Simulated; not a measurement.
# Ba2O6Ti2, r2SCAN +U: a self-consistent calculation at fixed positions

Program: an electronic-structure code (development build), plane waves with its own PAW datasets. The cell matches entry 4124842 of the Crystallography Open Database, at 1.006 times its volume per atom.

## Input

Lengths are in Å, energies in eV and positions fractional. Keys for the starting density, mixing and convergence are left out.

```yaml
crystal:
  lattice:
    - [4.04186543, 4.04186543, 0.0]
    - [0.0, 4.04186543, 4.04186543]
    - [4.04186543, 0.0, 4.04186543]
  atoms:
    - { symbol: Ba, position: [0.0, 0.0, 0.0] }
    - { symbol: Ba, position: [0.5, 0.5, 0.5] }
    - { symbol: O, position: [0.0, 0.5, 0.5] }
    - { symbol: O, position: [0.5, 0.0, 0.0] }
    - { symbol: O, position: [0.0, 0.5, 0.0] }
    - { symbol: O, position: [0.5, 0.0, 0.5] }
    - { symbol: O, position: [0.0, 0.0, 0.5] }
    - { symbol: O, position: [0.5, 0.5, 0.0] }
    - { symbol: Ti, position: [0.25, 0.25, 0.25] }
    - { symbol: Ti, position: [0.75, 0.75, 0.75] }
kpoints:
  mp_grid: { grid: [4, 4, 4], shift: [0.0, 0.0, 0.0] }
magnetization:
  spin_polarized: true
scf:
  occupations: { method: gaussian, width: 0.1906 }
hamiltonian:
  pseudopotentials: { kind: paw }
  xc: r2scan
  hubbard:
    projectors: all-electron-ortho-atomic
    sites: [{ species: Ti, l: d, u_eff: 1.24 }]
basis:
  ecutwfc: 500
```

## Result

- Free energy: -20365.3716 eV per cell, -2036.5372 eV per atom (its zero depends on the PAW datasets)
- Energy extrapolated to zero smearing: -20365.3716 eV per cell
- Valence electrons: 80
- k-points at the start of the run: 8
- Spin: collinear, with every site's spin moment under 0.01 μB

Electrons near each atom are the smooth valence density's integral over a sphere (radii in Å: Ba 1.40, O 0.95, Ti 1.40). The spheres may overlap, only waves up to 11 Å⁻¹ are summed, and the values aren't ionic charges.

| Atom | Electrons |
|---|---|
| Ba 1 | 7.41 |
| Ba 2 | 7.41 |
| O 3 | 5.73 |
| O 4 | 5.73 |
| O 5 | 5.73 |
| O 6 | 5.73 |
| O 7 | 5.73 |
| O 8 | 5.73 |
| Ti 9 | 11.43 |
| Ti 10 | 11.43 |

Long-wave Fourier components of the smooth valence density, as its integral over the cell times exp(-iG·r), in electrons:

| h k l | d, Å | Re | Im |
|---|---|---|---|
| 0 1 1 | 4.042 | -17.0 | 0.00 |
| 1 0 1 | 4.042 | -17.0 | 0.00 |
| 1 1 0 | 4.042 | -17.0 | 0.00 |
| 1 2 1 | 2.858 | 11.0 | 0.00 |
| 2 1 1 | 2.858 | 11.0 | 0.00 |
| 0 1 -1 | 2.858 | 11.0 | 0.00 |
| 1 0 -1 | 2.858 | 11.0 | 0.00 |
| 1 1 2 | 2.858 | 11.0 | 0.00 |
| 1 -1 0 | 2.858 | 11.0 | 0.00 |
| 0 0 2 | 2.334 | 14.5 | 0.00 |
| 0 2 0 | 2.334 | 14.5 | 0.00 |
| 2 0 0 | 2.334 | 14.5 | 0.00 |
| 2 2 2 | 2.334 | 14.5 | 0.00 |
| 0 2 2 | 2.021 | 30.1 | 0.00 |

This state isn't known to be the ground state.
